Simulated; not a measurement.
# Pt2Sb2, a composed functional: a self-consistent calculation at fixed positions

Program: an electronic-structure code (development build), plane waves with its own PAW datasets. The cell matches entry 9008912 of the Crystallography Open Database, at 0.990 times its volume per atom.

## Input

Lengths are in Å, energies in eV and positions fractional. Keys for the starting density, mixing and convergence are left out.

```yaml
crystal:
  lattice:
    - [2.058116, 3.564757, 0.0]
    - [-2.058116, 3.564757, 0.0]
    - [0.0, 0.0, 5.453758]
  atoms:
    - { symbol: Pt, position: [0.0, 0.0, 0.0] }
    - { symbol: Pt, position: [0.0, 0.0, 0.5] }
    - { symbol: Sb, position: [0.33333, 0.33334, 0.25] }
    - { symbol: Sb, position: [0.66666, 0.66667, 0.75] }
kpoints:
  mp_grid: { grid: [3, 3, 2], shift: [0, 0, 0] }
magnetization:
  spin_polarized: false
scf:
  occupations: { method: fermi_dirac }
hamiltonian:
  pseudopotentials: { kind: paw }
  xc: { exchange: pbe, correlation: pbe, exx: { coeff: 0.083 } }
basis:
  ecutwfc: 420
```

## Result

The hybrid ran on the mesh above. Its free energy and density were then corrected to a 5×5×4 mesh, by adding the change that a PBE run showed between the two meshes.

- Free energy: -38018.4632 eV per cell, -9504.6158 eV per atom (its zero depends on the PAW datasets)
- Valence electrons: 66
- k-points at the start of the run: 6
- Spin: not polarised

Electrons near each atom are the smooth valence density's integral over a sphere (radii in Å: Pt 1.40, Sb 1.40). The spheres may overlap, only waves up to 11 Å⁻¹ are summed, and the values aren't ionic charges.

| Atom | Electrons |
|---|---|
| Pt 1 | 17.22 |
| Pt 2 | 17.22 |
| Sb 3 | 13.19 |
| Sb 4 | 13.19 |

Long-wave Fourier components of the smooth valence density, as its integral over the cell times exp(-iG·r), in electrons:

| h k l | d, Å | Re | Im |
|---|---|---|---|
| 0 1 0 | 3.565 | 14.9 | 0.00 |
| 1 0 0 | 3.565 | 14.9 | 0.00 |
| 1 1 0 | 3.565 | 14.9 | 0.00 |
| 0 1 1 | 2.984 | -15.2 | 0.00 |
| 0 1 -1 | 2.984 | 15.2 | 0.00 |
| 1 0 1 | 2.984 | -15.2 | 0.00 |
| 1 0 -1 | 2.984 | 15.2 | 0.00 |
| 1 1 1 | 2.984 | 15.2 | 0.00 |
| 1 1 -1 | 2.984 | -15.2 | 0.00 |
| 0 0 2 | 2.727 | 3.60 | 0.00 |
| 0 1 2 | 2.166 | 21.0 | 0.00 |
| 0 1 -2 | 2.166 | 21.0 | 0.00 |
| 1 0 2 | 2.166 | 21.0 | 0.00 |
| 1 0 -2 | 2.166 | 21.0 | 0.00 |

This state isn't known to be the ground state.
